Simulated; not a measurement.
# Si4Ag3, PBE: a self-consistent calculation at fixed positions

Program: an electronic-structure code (development build), plane waves with its own PAW datasets. The cell is a known structure type with other elements put in, then strained and with its atoms displaced. It was generated, and needn't be a real material.

## Input

Lengths are in Å, energies in eV and positions fractional. Keys for the starting density, mixing and convergence are left out.

```yaml
crystal:
  lattice:
    - [-0.023446, 0.049458, 4.161166]
    - [3.663737, -0.037748, -0.019777]
    - [1.755524, 8.498232, -1.99314]
  atoms:
    - { symbol: Si, position: [0.34577, 0.628048, 0.719716] }
    - { symbol: Si, position: [0.652097, 0.34433, 0.276862] }
    - { symbol: Si, position: [0.442599, 0.084484, 0.870889] }
    - { symbol: Si, position: [0.582672, 0.936962, 0.136131] }
    - { symbol: Ag, position: [0.00173, 0.518997, 0.001992] }
    - { symbol: Ag, position: [0.16787, 0.822266, 0.359603] }
    - { symbol: Ag, position: [0.810021, 0.186689, 0.634929] }
kpoints:
  mp_grid: { grid: [5, 5, 2], shift: [0.0, 0.5, 0.5] }
magnetization:
  spin_polarized: false
scf:
  occupations: { method: fermi_dirac }
  lower_state_search: "off"
hamiltonian:
  pseudopotentials: { kind: paw }
  xc: pbe
basis:
  ecutwfc: 420
```

## Result

- Free energy: -25311.4817 eV per cell, -3615.9260 eV per atom (its zero depends on the PAW datasets)
- Energy extrapolated to zero smearing: -25311.4492 eV per cell
- Valence electrons: 73
- k-points at the start of the run: 25
- Spin: not polarised

Electrons near each atom are the smooth valence density's integral over a sphere (radii in Å: Si 1.40, Ag 1.40). The spheres may overlap, only waves up to 11 Å⁻¹ are summed, and the values aren't ionic charges.

| Atom | Electrons |
|---|---|
| Si 1 | 3.45 |
| Si 2 | 3.56 |
| Si 3 | 3.68 |
| Si 4 | 3.78 |
| Ag 5 | 17.96 |
| Ag 6 | 17.96 |
| Ag 7 | 17.95 |

Long-wave Fourier components of the smooth valence density, as its integral over the cell times exp(-iG·r), in electrons:

| h k l | d, Å | Re | Im |
|---|---|---|---|
| 0 0 1 | 8.539 | -1.98 | -0.73 |
| 0 0 2 | 4.269 | 6.05 | -0.62 |
| 1 0 0 | 4.064 | 22.0 | 1.02 |
| 1 0 -1 | 4.021 | 20.6 | 0.87 |
| 0 1 0 | 3.597 | -1.52 | 0.94 |
| 0 1 1 | 3.567 | -1.12 | 1.23 |
| 1 0 1 | 3.396 | -10.9 | -2.48 |
| 1 0 -2 | 3.322 | -11.1 | -0.73 |
| 0 1 -1 | 3.109 | -35.0 | 2.68 |
| 0 1 2 | 3.052 | -34.6 | 1.83 |
| 0 0 3 | 2.846 | 32.2 | 0.74 |
| 1 -1 -1 | 2.764 | 11.8 | 0.27 |
| 1 1 0 | 2.735 | 11.8 | 2.91 |
| 1 0 2 | 2.670 | 31.5 | 1.47 |

This state isn't known to be the ground state.
